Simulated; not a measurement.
# S4GaP, r2SCAN: a self-consistent calculation at fixed positions

Program: an electronic-structure code (development build), plane waves with its own PAW datasets. The cell is a known structure type with other elements put in, at an estimated volume. It was generated, and needn't be a real material.

## Input

Lengths are in Å, energies in eV and positions fractional. Keys for the starting density, mixing and convergence are left out.

```yaml
crystal:
  lattice:
    - [0.0, 5.503108, 0.0]
    - [5.503108, 0.0, 0.0]
    - [2.751554, 2.751554, -4.432434]
  atoms:
    - { symbol: S, position: [0.3691, 0.4359, 0.7396] }
    - { symbol: S, position: [0.5641, 0.1087, 0.2604] }
    - { symbol: S, position: [0.8913, 0.8245, 0.7396] }
    - { symbol: S, position: [0.1755, 0.6309, 0.2604] }
    - { symbol: Ga, position: [0.0, 0.0, 0.0] }
    - { symbol: P, position: [0.25, 0.75, 0.5] }
kpoints:
  mp_grid: { grid: [4, 4, 4], shift: [0.0, 0.0, 0.0] }
magnetization:
  spin_polarized: false
scf:
  occupations: { method: methfessel_paxton, width: 0.0643 }
  lower_state_search: "off"
hamiltonian:
  pseudopotentials: { kind: paw }
  xc: r2scan
basis:
  ecutwfc: 500
```

## Result

- Free energy: -8175.3908 eV per cell, -1362.5651 eV per atom (its zero depends on the PAW datasets)
- Energy extrapolated to zero smearing: -8175.3908 eV per cell
- Valence electrons: 42
- k-points at the start of the run: 14
- Spin: not polarised

Electrons near each atom are the smooth valence density's integral over a sphere (radii in Å: S 1.32, Ga 1.40, P 1.39). The spheres may overlap, only waves up to 11 Å⁻¹ are summed, and the values aren't ionic charges.

| Atom | Electrons |
|---|---|
| S 1 | 5.48 |
| S 2 | 5.48 |
| S 3 | 5.48 |
| S 4 | 5.48 |
| Ga 5 | 11.92 |
| P 6 | 5.90 |

Long-wave Fourier components of the smooth valence density, as the integral over the cell of the density times exp(-iG·r), in electrons:

| h k l | d, Å | Re | Im |
|---|---|---|---|
| 0 1 0 | 4.676 | 9.13 | 5.62 |
| 0 1 1 | 4.676 | 9.13 | -5.62 |
| 1 0 0 | 4.676 | 9.13 | -5.62 |
| 1 0 1 | 4.676 | 9.13 | 5.62 |
| 0 0 1 | 4.432 | 6.50 | 0.00 |
| 1 1 1 | 3.891 | 7.20 | 0.00 |
| 1 -1 0 | 3.891 | 7.20 | 0.00 |
| 1 1 0 | 2.924 | 10.5 | 9.34 |
| 1 1 2 | 2.924 | 10.5 | -9.34 |
| 1 -1 1 | 2.924 | 10.5 | 9.34 |
| 1 -1 -1 | 2.924 | 10.5 | -9.34 |
| 0 2 1 | 2.752 | 2.18 | 0.00 |
| 2 0 1 | 2.752 | 2.18 | 0.00 |
| 0 1 2 | 2.603 | 9.10 | -0.08 |

This state isn't known to be the ground state.
